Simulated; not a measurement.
# Ca4Si4Zn4, a composed functional: a self-consistent calculation at fixed positions

Program: an electronic-structure code (development build), plane waves with its own PAW datasets. The cell is a known structure type with other elements put in, then strained and with its atoms displaced. It was generated, and needn't be a real material.

## Input

Lengths are in Å, energies in eV and positions fractional. Keys for the starting density, mixing and convergence are left out.

```yaml
crystal:
  lattice:
    - [7.555276, 0.036297, -0.010283]
    - [0.021512, 4.371185, 0.00612]
    - [-0.011459, 0.011507, 8.321732]
  atoms:
    - { symbol: Ca, position: [0.012562, 0.235731, 0.683272] }
    - { symbol: Ca, position: [0.48151, 0.766685, 0.175671] }
    - { symbol: Ca, position: [0.519137, 0.234426, 0.829984] }
    - { symbol: Ca, position: [0.989106, 0.750765, 0.318296] }
    - { symbol: Si, position: [0.270144, 0.251629, 0.389336] }
    - { symbol: Si, position: [0.224697, 0.762717, 0.880624] }
    - { symbol: Si, position: [0.764386, 0.245672, 0.119033] }
    - { symbol: Si, position: [0.747681, 0.743732, 0.612111] }
    - { symbol: Zn, position: [0.143811, 0.252383, 0.067232] }
    - { symbol: Zn, position: [0.355056, 0.749584, 0.553957] }
    - { symbol: Zn, position: [0.645531, 0.243556, 0.42929] }
    - { symbol: Zn, position: [0.863393, 0.764213, 0.945947] }
kpoints:
  mp_grid: { grid: [3, 4, 2], shift: [0.5, 0.5, 0.5] }
magnetization:
  spin_polarized: false
scf:
  occupations: { method: methfessel_paxton, width: 0.1555 }
  lower_state_search: "off"
hamiltonian:
  pseudopotentials: { kind: paw }
  xc: { exchange: { slater: 0.36, b88: 0.64 }, correlation: lda }
basis:
  ecutwfc: 420
```

## Result

- Free energy: -23102.2617 eV per cell, -1925.1885 eV per atom (its zero depends on the PAW datasets)
- Energy extrapolated to zero smearing: -23102.2645 eV per cell
- Valence electrons: 104
- k-points at the start of the run: 12
- Spin: not polarised

Electrons near each atom are the smooth valence density's integral over a sphere (radii in Å: Ca 1.40, Si 1.40, Zn 1.40). The spheres may overlap, only waves up to 11 Å⁻¹ are summed, and the values aren't ionic charges.

| Atom | Electrons |
|---|---|
| Ca 1 | 8.44 |
| Ca 2 | 8.43 |
| Ca 3 | 8.40 |
| Ca 4 | 8.44 |
| Si 5 | 3.17 |
| Si 6 | 3.14 |
| Si 7 | 3.17 |
| Si 8 | 3.11 |
| Zn 9 | 11.12 |
| Zn 10 | 11.12 |
| Zn 11 | 11.11 |
| Zn 12 | 11.15 |

Long-wave Fourier components of the smooth valence density, as the integral over the cell of the density times exp(-iG·r), in electrons:

| h k l | d, Å | Re | Im |
|---|---|---|---|
| 0 0 1 | 8.322 | 0.84 | -2.05 |
| 1 0 0 | 7.555 | 1.00 | -0.28 |
| 1 0 -1 | 5.601 | 11.4 | -0.40 |
| 1 0 1 | 5.586 | 11.2 | 1.12 |
| 0 1 0 | 4.371 | 3.42 | -0.01 |
| 0 0 2 | 4.161 | 11.8 | 0.63 |
| 0 1 1 | 3.874 | 5.42 | 0.26 |
| 0 1 -1 | 3.865 | -3.52 | -1.09 |
| 1 1 0 | 3.800 | 0.53 | 1.52 |
| 2 0 0 | 3.777 | 10.3 | 0.15 |
| 1 -1 0 | 3.768 | -1.40 | 0.23 |
| 1 0 -2 | 3.649 | 14.3 | 1.18 |
| 1 0 2 | 3.640 | -15.8 | -1.96 |
| 1 1 1 | 3.458 | -20.3 | 1.89 |

This state isn't known to be the ground state.
